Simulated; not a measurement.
# O3Ta3N3, a composed functional: a self-consistent calculation at fixed positions

Program: an electronic-structure code (development build), plane waves with its own PAW datasets. The cell is strained, with displaced atoms. It was generated, and needn't be a real material.

## Input

Lengths are in Å, energies in eV and positions fractional. Keys for the starting density, mixing and convergence are left out.

```yaml
crystal:
  lattice:
    - [7.392112, -0.001485, -0.002732]
    - [-3.697342, 6.403838, 0.001685]
    - [-0.00151, 0.000203, 4.087327]
  atoms:
    - { symbol: O, position: [0.994424, 0.9925, 0.502113] }
    - { symbol: Ta, position: [0.994162, 0.999137, 0.988223] }
    - { symbol: O, position: [0.325506, 0.654697, 0.524456] }
    - { symbol: O, position: [0.662284, 0.330513, 0.495518] }
    - { symbol: Ta, position: [0.335492, 0.670316, 0.023044] }
    - { symbol: Ta, position: [0.657635, 0.319967, 0.003959] }
    - { symbol: "N", position: [0.495712, 0.012423, 0.988871] }
    - { symbol: "N", position: [0.492811, 0.486095, 0.011356] }
    - { symbol: "N", position: [0.001917, 0.50947, 0.994517] }
kpoints:
  mp_grid: { grid: [3, 3, 5], shift: [0.0, 0.0, 0.0] }
magnetization:
  spin_polarized: false
scf:
  occupations: { method: fermi_dirac, width: 0.0234 }
  lower_state_search: "off"
hamiltonian:
  pseudopotentials: { kind: paw }
  xc: { exchange: r2scan, correlation: pbe }
basis:
  ecutwfc: 500
```

## Result

- Free energy: -32681.9498 eV per cell, -3631.3278 eV per atom (its zero depends on the PAW datasets)
- Energy extrapolated to zero smearing: -32681.9466 eV per cell
- Valence electrons: 72
- k-points at the start of the run: 23
- Spin: not polarised

Electrons near each atom are the smooth valence density's integral over a sphere (radii in Å: O 0.95, Ta 1.40, N 1.02). The spheres may overlap, only waves up to 11 Å⁻¹ are summed, and the values aren't ionic charges.

| Atom | Electrons |
|---|---|
| O 1 | 5.68 |
| Ta 2 | 10.68 |
| O 3 | 5.67 |
| O 4 | 5.67 |
| Ta 5 | 11.00 |
| Ta 6 | 11.25 |
| N 7 | 4.75 |
| N 8 | 4.62 |
| N 9 | 4.60 |

Long-wave Fourier components of the smooth valence density, as its integral over the cell times exp(-iG·r), in electrons:

| h k l | d, Å | Re | Im |
|---|---|---|---|
| 1 -1 0 | 6.403 | -5.04 | -0.55 |
| 0 1 0 | 6.403 | -4.16 | -0.78 |
| 1 0 0 | 6.401 | -5.44 | -0.26 |
| 0 0 1 | 4.087 | 21.6 | 0.11 |
| 1 -2 0 | 3.697 | 34.2 | -1.08 |
| 2 -1 0 | 3.696 | 34.3 | 1.54 |
| 1 1 0 | 3.696 | 34.1 | 3.47 |
| 1 -1 -1 | 3.446 | -4.11 | -0.77 |
| 1 0 -1 | 3.446 | -4.34 | -1.31 |
| 0 1 1 | 3.445 | -2.81 | 0.66 |
| 0 1 -1 | 3.445 | -2.77 | -1.88 |
| 1 -1 1 | 3.444 | -4.20 | -0.13 |
| 1 0 1 | 3.444 | -4.29 | 0.96 |
| 2 -2 0 | 3.202 | 11.0 | 1.34 |

This state isn't known to be the ground state.
